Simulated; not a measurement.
# Pd8In4Rb2, a composed functional: a self-consistent calculation at fixed positions

Program: an electronic-structure code (development build), plane waves with its own PAW datasets. The cell is a known structure type with other elements put in, then strained and with its atoms displaced. It was generated, and needn't be a real material.

## Input

Lengths are in Å, energies in eV and positions fractional. Keys for the starting density, mixing and convergence are left out.

```yaml
crystal:
  lattice:
    - [-4.304768, 4.305078, 4.105895]
    - [4.320408, -4.279188, 4.09495]
    - [4.277635, 4.252055, -4.078249]
  atoms:
    - { symbol: Pd, position: [0.007313, 0.542326, 0.850578] }
    - { symbol: Pd, position: [0.427808, 0.673885, 0.462838] }
    - { symbol: Pd, position: [0.708169, 0.201081, 0.211955] }
    - { symbol: Pd, position: [0.136331, 0.008237, 0.446623] }
    - { symbol: Pd, position: [0.512587, 0.305182, 0.488917] }
    - { symbol: Pd, position: [0.983367, 0.512261, 0.21332] }
    - { symbol: Pd, position: [0.855565, 0.031139, 0.529892] }
    - { symbol: Pd, position: [0.314677, 0.8266, 0.812139] }
    - { symbol: In, position: [0.577496, 0.128753, 0.717838] }
    - { symbol: In, position: [0.164788, 0.342858, 0.440931] }
    - { symbol: In, position: [0.370565, 0.883172, 0.23157] }
    - { symbol: In, position: [0.823035, 0.662618, 0.487293] }
    - { symbol: Rb, position: [0.307243, 0.320368, 0.035519] }
    - { symbol: Rb, position: [0.74838, 0.775146, 0.989043] }
kpoints:
  mp_grid: { grid: [3, 3, 3], shift: [0.5, 0.5, 0.5] }
magnetization:
  spin_polarized: false
scf:
  occupations: { method: fermi_dirac }
  lower_state_search: "off"
hamiltonian:
  pseudopotentials: { kind: paw }
  xc: { exchange: { pbe: 0.27, rpbe: 0.73 }, correlation: pbesol }
basis:
  ecutwfc: 420
```

## Result

- Free energy: -84910.3310 eV per cell, -6065.0236 eV per atom (its zero depends on the PAW datasets)
- Energy extrapolated to zero smearing: -84910.2183 eV per cell
- Valence electrons: 214
- k-points at the start of the run: 14
- Spin: not polarised

Electrons near each atom are the smooth valence density's integral over a sphere (radii in Å: Pd 1.40, In 1.40, Rb 1.40). The spheres may overlap, only waves up to 11 Å⁻¹ are summed, and the values aren't ionic charges.

| Atom | Electrons |
|---|---|
| Pd 1 | 17.22 |
| Pd 2 | 17.47 |
| Pd 3 | 17.34 |
| Pd 4 | 17.58 |
| Pd 5 | 17.51 |
| Pd 6 | 17.38 |
| Pd 7 | 17.39 |
| Pd 8 | 17.23 |
| In 9 | 11.58 |
| In 10 | 11.84 |
| In 11 | 11.62 |
| In 12 | 11.54 |
| Rb 13 | 7.54 |
| Rb 14 | 7.54 |

Long-wave Fourier components of the smooth valence density, as its integral over the cell times exp(-iG·r), in electrons:

| h k l | d, Å | Re | Im |
|---|---|---|---|
| 1 -1 0 | 6.084 | -37.3 | -5.58 |
| 0 0 1 | 6.046 | -47.8 | -16.7 |
| 0 1 0 | 5.946 | 1.83 | -0.17 |
| 1 0 0 | 5.940 | 2.04 | -5.54 |
| 1 0 -1 | 5.923 | 3.15 | 5.69 |
| 0 1 -1 | 5.902 | -0.81 | 4.29 |
| 1 -1 -1 | 4.299 | -40.5 | -2.17 |
| 1 -1 1 | 4.278 | -34.5 | -5.22 |
| 1 1 -1 | 4.100 | -21.6 | 1.25 |
| 1 -2 0 | 3.487 | 19.6 | 8.91 |
| 2 -1 -1 | 3.485 | 2.85 | -1.98 |
| 2 -1 0 | 3.483 | 6.45 | 0.41 |
| 0 1 1 | 3.480 | -28.6 | 15.7 |
| 1 0 1 | 3.473 | 12.8 | -4.11 |

This state isn't known to be the ground state.
